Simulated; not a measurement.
# YSi2Pt2, a composed functional: a self-consistent calculation at fixed positions

Program: an electronic-structure code (development build), plane waves with its own PAW datasets. The cell is strained, with displaced atoms. It was generated, and needn't be a real material.

## Input

Lengths are in Å, energies in eV and positions fractional. Keys for the starting density, mixing and convergence are left out.

```yaml
crystal:
  lattice:
    - [-0.021047, 4.15095, 0.01319]
    - [4.160245, -0.021047, 0.058396]
    - [2.00073, 2.049397, -4.909871]
  atoms:
    - { symbol: "Y", position: [0.037482, 0.964517, 0.994747] }
    - { symbol: Si, position: [0.384091, 0.391941, 0.248371] }
    - { symbol: Si, position: [0.662965, 0.587088, 0.730361] }
    - { symbol: Pt, position: [0.764202, 0.362374, 0.474384] }
    - { symbol: Pt, position: [0.304717, 0.746475, 0.491046] }
kpoints:
  mp_grid: { grid: [3, 3, 2], shift: [0, 0, 0] }
magnetization:
  spin_polarized: false
scf:
  occupations: { method: fermi_dirac }
hamiltonian:
  pseudopotentials: { kind: paw }
  xc:
    exchange: hjs_pbesol
    correlation: pbesol
    exx: { coeff: 0.214, omega: 0.269 }
basis:
  ecutwfc: 420
```

## Result

The hybrid ran on the mesh above. Its free energy and density were then corrected to a 5×5×4 mesh, by adding the change that a PBEsol run showed between the two meshes.

- Free energy: -29896.2147 eV per cell, -5979.2429 eV per atom (its zero depends on the PAW datasets)
- Valence electrons: 55
- k-points at the start of the run: 10
- Spin: not polarised

Electrons near each atom are the smooth valence density's integral over a sphere (radii in Å: Y 1.40, Si 1.40, Pt 1.40). The spheres may overlap, only waves up to 11 Å⁻¹ are summed, and the values aren't ionic charges.

| Atom | Electrons |
|---|---|
| Y 1 | 8.83 |
| Si 2 | 3.99 |
| Si 3 | 4.91 |
| Pt 4 | 17.79 |
| Pt 5 | 17.50 |

Long-wave Fourier components of the smooth valence density, as its integral over the cell times exp(-iG·r), in electrons:

| h k l | d, Å | Re | Im |
|---|---|---|---|
| 0 0 1 | 4.944 | -21.7 | -2.95 |
| 0 1 0 | 3.873 | -5.40 | 4.50 |
| 1 0 0 | 3.836 | 0.87 | -0.50 |
| 1 0 1 | 3.818 | 8.49 | -1.64 |
| 0 1 1 | 3.796 | 12.3 | -0.43 |
| 1 -1 0 | 2.953 | -12.3 | -5.11 |
| 1 1 1 | 2.923 | -11.8 | 9.27 |
| 0 1 -1 | 2.619 | 11.9 | -2.46 |
| 1 0 -1 | 2.590 | 6.46 | -1.85 |
| 1 0 2 | 2.573 | 0.85 | -0.68 |
| 1 -1 1 | 2.552 | 19.2 | 1.89 |
| 0 1 2 | 2.549 | 0.32 | 2.03 |
| 1 1 0 | 2.543 | 19.2 | -9.49 |
| 1 -1 -1 | 2.518 | 19.5 | -1.49 |

This state isn't known to be the ground state.
